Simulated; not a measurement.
# K3GaTe6, a composed functional: a self-consistent calculation at fixed positions

Program: an electronic-structure code (development build), plane waves with its own PAW datasets. The cell is a known structure type with other elements put in, at an estimated volume. It was generated, and needn't be a real material.

## Input

Lengths are in Å, energies in eV and positions fractional. Keys for the starting density, mixing and convergence are left out.

```yaml
crystal:
  lattice:
    - [0.0, 5.094168, 5.094168]
    - [5.094168, 0.0, 5.094168]
    - [5.094168, 5.094168, 0.0]
  atoms:
    - { symbol: K, position: [0.25, 0.25, 0.25] }
    - { symbol: K, position: [0.75, 0.75, 0.75] }
    - { symbol: K, position: [0.0, 0.0, 0.0] }
    - { symbol: Ga, position: [0.5, 0.5, 0.5] }
    - { symbol: Te, position: [0.7098, 0.2902, 0.2902] }
    - { symbol: Te, position: [0.2902, 0.7098, 0.2902] }
    - { symbol: Te, position: [0.2902, 0.7098, 0.7098] }
    - { symbol: Te, position: [0.7098, 0.2902, 0.7098] }
    - { symbol: Te, position: [0.2902, 0.2902, 0.7098] }
    - { symbol: Te, position: [0.7098, 0.7098, 0.2902] }
kpoints:
  mp_grid: { grid: [2, 2, 2], shift: [0, 0, 0] }
magnetization:
  spin_polarized: false
scf:
  occupations: { method: methfessel_paxton, width: 0.2493 }
hamiltonian:
  pseudopotentials: { kind: paw }
  xc: { exchange: pbe, correlation: pbe, exx: { coeff: 0.177 } }
basis:
  ecutwfc: 420
```

## Result

The hybrid ran on the mesh above. Its free energy and density were then corrected to a 3×3×3 mesh, by adding the change that a PBE run showed between the two meshes.

- Free energy: -50279.6019 eV per cell, -5027.9602 eV per atom (its zero depends on the PAW datasets)
- Valence electrons: 136
- k-points at the start of the run: 3
- Spin: not polarised

Electrons near each atom are the smooth valence density's integral over a sphere (radii in Å: K 1.40, Ga 1.40, Te 1.40). The spheres may overlap, only waves up to 11 Å⁻¹ are summed, and the values aren't ionic charges.

| Atom | Electrons |
|---|---|
| K 1 | 7.85 |
| K 2 | 7.85 |
| K 3 | 8.08 |
| Ga 4 | 15.22 |
| Te 5 | 14.49 |
| Te 6 | 14.49 |
| Te 7 | 14.49 |
| Te 8 | 14.49 |
| Te 9 | 14.49 |
| Te 10 | 14.49 |

Long-wave Fourier components of the smooth valence density, as its integral over the cell times exp(-iG·r), in electrons:

| h k l | d, Å | Re | Im |
|---|---|---|---|
| 0 1 0 | 5.882 | -24.6 | 0.00 |
| 1 0 0 | 5.882 | -24.6 | 0.00 |
| 1 1 1 | 5.882 | -24.6 | 0.00 |
| 0 0 1 | 5.882 | -24.6 | 0.00 |
| 0 1 1 | 5.094 | 33.4 | 0.00 |
| 1 0 1 | 5.094 | 33.4 | 0.00 |
| 1 1 0 | 5.094 | 33.4 | 0.00 |
| 0 1 -1 | 3.602 | 11.1 | 0.00 |
| 1 0 -1 | 3.602 | 11.1 | 0.00 |
| 1 1 2 | 3.602 | 11.1 | 0.00 |
| 1 2 1 | 3.602 | 11.1 | 0.00 |
| 1 -1 0 | 3.602 | 11.1 | 0.00 |
| 2 1 1 | 3.602 | 11.1 | 0.00 |
| 0 2 1 | 3.072 | -0.53 | 0.00 |

This state isn't known to be the ground state.
